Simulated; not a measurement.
# O4Ga2Li2, RPBE: a self-consistent calculation at fixed positions

Program: an electronic-structure code (development build), plane waves with its own PAW datasets. The cell is strained, with displaced atoms. It was generated, and needn't be a real material.

## Input

Lengths are in Å, energies in eV and positions fractional. Keys for the starting density, mixing and convergence are left out.

```yaml
crystal:
  lattice:
    - [4.349323, 2.523222, -0.004634]
    - [-1.447013, 2.51844, -0.008551]
    - [-1.44515, 0.824201, 4.780827]
  atoms:
    - { symbol: O, position: [0.109772, 0.617428, 0.7269] }
    - { symbol: O, position: [0.61409, 0.122518, 0.736307] }
    - { symbol: O, position: [0.383293, 0.899207, 0.27653] }
    - { symbol: O, position: [0.860159, 0.437207, 0.236541] }
    - { symbol: Ga, position: [0.260311, 0.234487, 0.50712] }
    - { symbol: Ga, position: [0.767648, 0.763987, 0.493844] }
    - { symbol: Li, position: [0.02833, 0.979875, 0.00992] }
    - { symbol: Li, position: [0.51584, 0.475434, 0.015299] }
kpoints:
  mp_grid: { grid: [4, 6, 4], shift: [0.0, 0.0, 0.5] }
magnetization:
  spin_polarized: false
scf:
  occupations: { method: fermi_dirac }
  lower_state_search: "off"
hamiltonian:
  pseudopotentials: { kind: paw }
  xc: rpbe
basis:
  ecutwfc: 420
```

## Result

- Free energy: -10269.5198 eV per cell, -1283.6900 eV per atom (its zero depends on the PAW datasets)
- Energy extrapolated to zero smearing: -10269.5198 eV per cell
- Valence electrons: 56
- k-points at the start of the run: 48
- Spin: not polarised

Electrons near each atom are the smooth valence density's integral over a sphere (radii in Å: O 0.95, Ga 1.40, Li 1.40). The spheres may overlap, only waves up to 11 Å⁻¹ are summed, and the values aren't ionic charges.

| Atom | Electrons |
|---|---|
| O 1 | 5.78 |
| O 2 | 5.74 |
| O 3 | 5.78 |
| O 4 | 5.75 |
| Ga 5 | 12.93 |
| Ga 6 | 12.91 |
| Li 7 | 3.51 |
| Li 8 | 3.65 |

Long-wave Fourier components of the smooth valence density, as the integral over the cell of the density times exp(-iG·r), in electrons:

| h k l | d, Å | Re | Im |
|---|---|---|---|
| 1 0 0 | 4.951 | -0.03 | 0.49 |
| 0 0 1 | 4.784 | -18.7 | -0.31 |
| 1 0 -1 | 3.786 | -1.03 | 0.44 |
| 1 0 1 | 3.175 | 1.31 | 1.38 |
| 0 1 0 | 2.784 | 1.01 | 0.75 |
| 0 1 1 | 2.775 | -0.61 | -0.25 |
| 1 1 0 | 2.484 | -15.5 | 1.54 |
| 2 0 0 | 2.476 | -11.7 | 1.90 |
| 1 -1 -1 | 2.471 | -9.68 | 1.17 |
| 0 0 2 | 2.392 | 4.48 | -1.76 |
| 2 0 -1 | 2.374 | 3.71 | -4.36 |
| 1 1 1 | 2.373 | 4.51 | -1.16 |
| 1 -1 0 | 2.373 | 4.27 | -4.92 |
| 1 0 -2 | 2.318 | 0.93 | 0.64 |

This state isn't known to be the ground state.
